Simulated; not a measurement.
# Si4S4Zr4, PBEsol: a self-consistent calculation at fixed positions

Program: an electronic-structure code (development build), plane waves with its own PAW datasets. The cell is a slab in vacuum. It was generated, and needn't be a real material.

## Input

Lengths are in Å, energies in eV and positions fractional. Keys for the starting density, mixing and convergence are left out.

```yaml
crystal:
  lattice:
    - [7.97424, 0.0, 0.0]
    - [-0.05965, 4.929565, 0.0]
    - [0.0, 0.0, 20.97902048]
  atoms:
    - { symbol: Si, position: [0.997951, 0.636613, 0.47510724] }
    - { symbol: Si, position: [0.980827, 0.121999, 0.58802648] }
    - { symbol: Si, position: [0.005603, 0.098678, 0.47233985] }
    - { symbol: Si, position: [0.000805, 0.618509, 0.58991106] }
    - { symbol: S, position: [0.627042, 0.881624, 0.41008894] }
    - { symbol: S, position: [0.614947, 0.378526, 0.53016294] }
    - { symbol: S, position: [0.373232, 0.372452, 0.41352552] }
    - { symbol: S, position: [0.362866, 0.88471, 0.53373951] }
    - { symbol: Zr, position: [0.269913, 0.88487, 0.41277056] }
    - { symbol: Zr, position: [0.257574, 0.356438, 0.53278144] }
    - { symbol: Zr, position: [0.715245, 0.371662, 0.41399242] }
    - { symbol: Zr, position: [0.722854, 0.87889, 0.52704436] }
kpoints:
  mp_grid: { grid: [3, 4, 1], shift: [0.0, 0.0, 0.0] }
magnetization:
  spin_polarized: false
scf:
  occupations: { method: fermi_dirac }
hamiltonian:
  pseudopotentials: { kind: paw }
  xc: pbesol
basis:
  ecutwfc: 420
```

## Result

- Free energy: -22547.2132 eV per cell, -1878.9344 eV per atom (its zero depends on the PAW datasets)
- Energy extrapolated to zero smearing: -22547.1000 eV per cell
- Valence electrons: 88
- k-points at the start of the run: 7
- Spin: not polarised

Electrons near each atom are the smooth valence density's integral over a sphere (radii in Å: Si 1.40, S 1.32, Zr 1.40). The spheres may overlap, only waves up to 11 Å⁻¹ are summed, and the values aren't ionic charges.

| Atom | Electrons |
|---|---|
| Si 1 | 3.62 |
| Si 2 | 3.39 |
| Si 3 | 3.66 |
| Si 4 | 3.35 |
| S 5 | 5.45 |
| S 6 | 5.40 |
| S 7 | 5.42 |
| S 8 | 5.40 |
| Zr 9 | 10.01 |
| Zr 10 | 10.16 |
| Zr 11 | 10.01 |
| Zr 12 | 10.14 |

Long-wave Fourier components of the smooth valence density, as its integral over the cell times exp(-iG·r), in electrons:

| h k l | d, Å | Re | Im |
|---|---|---|---|
| 0 0 1 | 20.979 | -79.3 | -8.71 |
| 0 0 2 | 10.489 | 56.7 | 13.1 |
| 1 0 0 | 7.974 | -7.37 | -0.50 |
| 1 0 1 | 7.454 | 6.97 | 6.69 |
| 1 0 -1 | 7.454 | 6.38 | -5.81 |
| 0 0 3 | 6.993 | -28.9 | -10.8 |
| 1 0 2 | 6.348 | -5.33 | -9.53 |
| 1 0 -2 | 6.348 | -4.17 | 9.05 |
| 1 0 3 | 5.258 | 2.96 | 7.60 |
| 1 0 -3 | 5.258 | 1.28 | -7.80 |
| 0 0 4 | 5.245 | 5.01 | 2.68 |
| 0 1 0 | 4.930 | 2.15 | -1.29 |
| 0 1 1 | 4.799 | -1.86 | 0.65 |
| 0 1 -1 | 4.799 | -2.07 | 1.74 |

This state isn't known to be the ground state.
